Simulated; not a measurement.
# Ga4F12, PBE: a self-consistent calculation at fixed positions

Program: an electronic-structure code (development build), plane waves with its own PAW datasets. The cell is a slab in vacuum. It was generated, and needn't be a real material.

## Input

Lengths are in Å, energies in eV and positions fractional. Keys for the starting density, mixing and convergence are left out.

```yaml
crystal:
  lattice:
    - [7.272203, 0.0, 0.0]
    - [-0.168764, 5.346377, 0.0]
    - [0.0, 0.0, 22.27413802]
  atoms:
    - { symbol: Ga, position: [0.744422, 0.736989, 0.4479414] }
    - { symbol: Ga, position: [0.219915, 0.207284, 0.55537216] }
    - { symbol: Ga, position: [0.24763, 0.726725, 0.44611311] }
    - { symbol: Ga, position: [0.756877, 0.202673, 0.54822298] }
    - { symbol: F, position: [0.506171, 0.724537, 0.42111903] }
    - { symbol: F, position: [0.028419, 0.22872, 0.52826827] }
    - { symbol: F, position: [0.211457, 0.452095, 0.39982466] }
    - { symbol: F, position: [0.704465, 0.954162, 0.51375527] }
    - { symbol: F, position: [0.814158, 0.0581, 0.40187298] }
    - { symbol: F, position: [0.341087, 0.571758, 0.51078417] }
    - { symbol: F, position: [0.995136, 0.742425, 0.46289557] }
    - { symbol: F, position: [0.502258, 0.197758, 0.58605927] }
    - { symbol: F, position: [0.28884, 0.035544, 0.48676679] }
    - { symbol: F, position: [0.808758, 0.508904, 0.59459881] }
    - { symbol: F, position: [0.686942, 0.409061, 0.4930261] }
    - { symbol: F, position: [0.198, 0.941367, 0.60017534] }
kpoints:
  mp_grid: { grid: [3, 4, 1], shift: [0.0, 0.0, 0.0] }
magnetization:
  spin_polarized: false
scf:
  occupations: { method: fermi_dirac }
hamiltonian:
  pseudopotentials: { kind: paw }
  xc: pbe
basis:
  ecutwfc: 420
```

## Result

- Free energy: -24831.6083 eV per cell, -1551.9755 eV per atom (its zero depends on the PAW datasets)
- Energy extrapolated to zero smearing: -24831.6083 eV per cell
- Valence electrons: 136
- k-points at the start of the run: 7
- Spin: not polarised

Electrons near each atom are the smooth valence density's integral over a sphere (radii in Å: Ga 1.40, F 0.96). The spheres may overlap, only waves up to 11 Å⁻¹ are summed, and the values aren't ionic charges.

| Atom | Electrons |
|---|---|
| Ga 1 | 12.61 |
| Ga 2 | 14.25 |
| Ga 3 | 13.17 |
| Ga 4 | 14.02 |
| F 5 | 6.74 |
| F 6 | 6.96 |
| F 7 | 6.68 |
| F 8 | 6.93 |
| F 9 | 6.62 |
| F 10 | 6.72 |
| F 11 | 6.76 |
| F 12 | 6.66 |
| F 13 | 6.77 |
| F 14 | 6.63 |
| F 15 | 6.79 |
| F 16 | 6.72 |

Long-wave Fourier components of the smooth valence density, as its integral over the cell times exp(-iG·r), in electrons:

| h k l | d, Å | Re | Im |
|---|---|---|---|
| 0 0 1 | 22.274 | -125 | -0.20 |
| 0 0 2 | 11.137 | 95.1 | 0.39 |
| 0 0 3 | 7.425 | -55.8 | -0.55 |
| 1 0 0 | 7.269 | 1.34 | -0.44 |
| 1 0 1 | 6.910 | -0.91 | 0.25 |
| 1 0 -1 | 6.910 | -1.22 | -0.20 |
| 1 0 2 | 6.087 | 0.33 | 0.42 |
| 1 0 -2 | 6.087 | 0.52 | 1.59 |
| 0 0 4 | 5.569 | 18.2 | 0.66 |
| 0 1 0 | 5.346 | 5.87 | -0.92 |
| 0 1 1 | 5.199 | 12.2 | 5.07 |
| 0 1 -1 | 5.199 | -23.1 | -3.75 |
| 1 0 3 | 5.194 | -0.12 | -1.02 |
| 1 0 -3 | 5.194 | 0.43 | -3.28 |

This state isn't known to be the ground state.
